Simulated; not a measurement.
# Cd2Mg2, HSE06 with spin-orbit coupling: a self-consistent calculation at fixed positions

Program: an electronic-structure code (development build), plane waves with its own PAW datasets. The cell is strained, with displaced atoms. It was generated, and needn't be a real material.

## Input

Lengths are in Å, energies in eV and positions fractional. Keys for the starting density, mixing and convergence are left out.

```yaml
crystal:
  lattice:
    - [5.165199, -0.032698, -0.054718]
    - [-0.021082, 3.254953, -0.006391]
    - [-0.05769, -0.01045, 5.260499]
  atoms:
    - { symbol: Cd, position: [0.251495, 0.952481, 0.185516] }
    - { symbol: Cd, position: [0.747618, 0.002542, 0.816075] }
    - { symbol: Mg, position: [0.249119, 0.524276, 0.681435] }
    - { symbol: Mg, position: [0.759283, 0.501198, 0.306853] }
kpoints:
  mp_grid: { grid: [2, 3, 2], shift: [0, 0, 0] }
magnetization:
  noncollinear: true
  spin_orbit: true
scf:
  occupations: { method: fermi_dirac, width: 0.0298 }
hamiltonian:
  pseudopotentials: { kind: paw_fr }
  xc: hse06
basis:
  ecutwfc: 420
```

## Result

The hybrid ran on the mesh above. Its free energy and density were then corrected to a 4×6×4 mesh, by adding the change that a PBE run showed between the two meshes.

- Free energy: -20362.9785 eV per cell, -5090.7446 eV per atom (its zero depends on the PAW datasets)
- Valence electrons: 60
- k-points at the start of the run: 8
- Spin: spinor wavefunctions, with every site's spin moment under 0.01 μB

Electrons near each atom are the smooth valence density's integral over a sphere (radii in Å: Cd 1.40, Mg 1.40). The spheres may overlap, only waves up to 11 Å⁻¹ are summed, and the values aren't ionic charges.

| Atom | Electrons |
|---|---|
| Cd 1 | 18.76 |
| Cd 2 | 18.76 |
| Mg 3 | 8.85 |
| Mg 4 | 8.85 |

Long-wave Fourier components of the smooth valence density, as its integral over the cell times exp(-iG·r), in electrons:

| h k l | d, Å | Re | Im |
|---|---|---|---|
| 0 0 1 | 5.260 | 7.18 | -0.31 |
| 1 0 0 | 5.164 | 0.13 | -0.02 |
| 1 0 -1 | 3.725 | 13.4 | 1.14 |
| 1 0 1 | 3.646 | -13.9 | 0.21 |
| 0 1 0 | 3.255 | 13.2 | 5.14 |
| 0 1 -1 | 2.773 | 12.4 | 0.21 |
| 1 -1 0 | 2.770 | -5.67 | 0.51 |
| 0 1 1 | 2.763 | 17.8 | 1.67 |
| 1 1 0 | 2.738 | 4.16 | 0.46 |
| 0 0 2 | 2.630 | -25.9 | -0.52 |
| 2 0 0 | 2.582 | -37.1 | 0.56 |
| 1 -1 -1 | 2.459 | 31.3 | -2.35 |
| 1 1 -1 | 2.443 | 33.2 | 1.61 |
| 1 -1 1 | 2.442 | -33.1 | 2.15 |

This state isn't known to be the ground state.
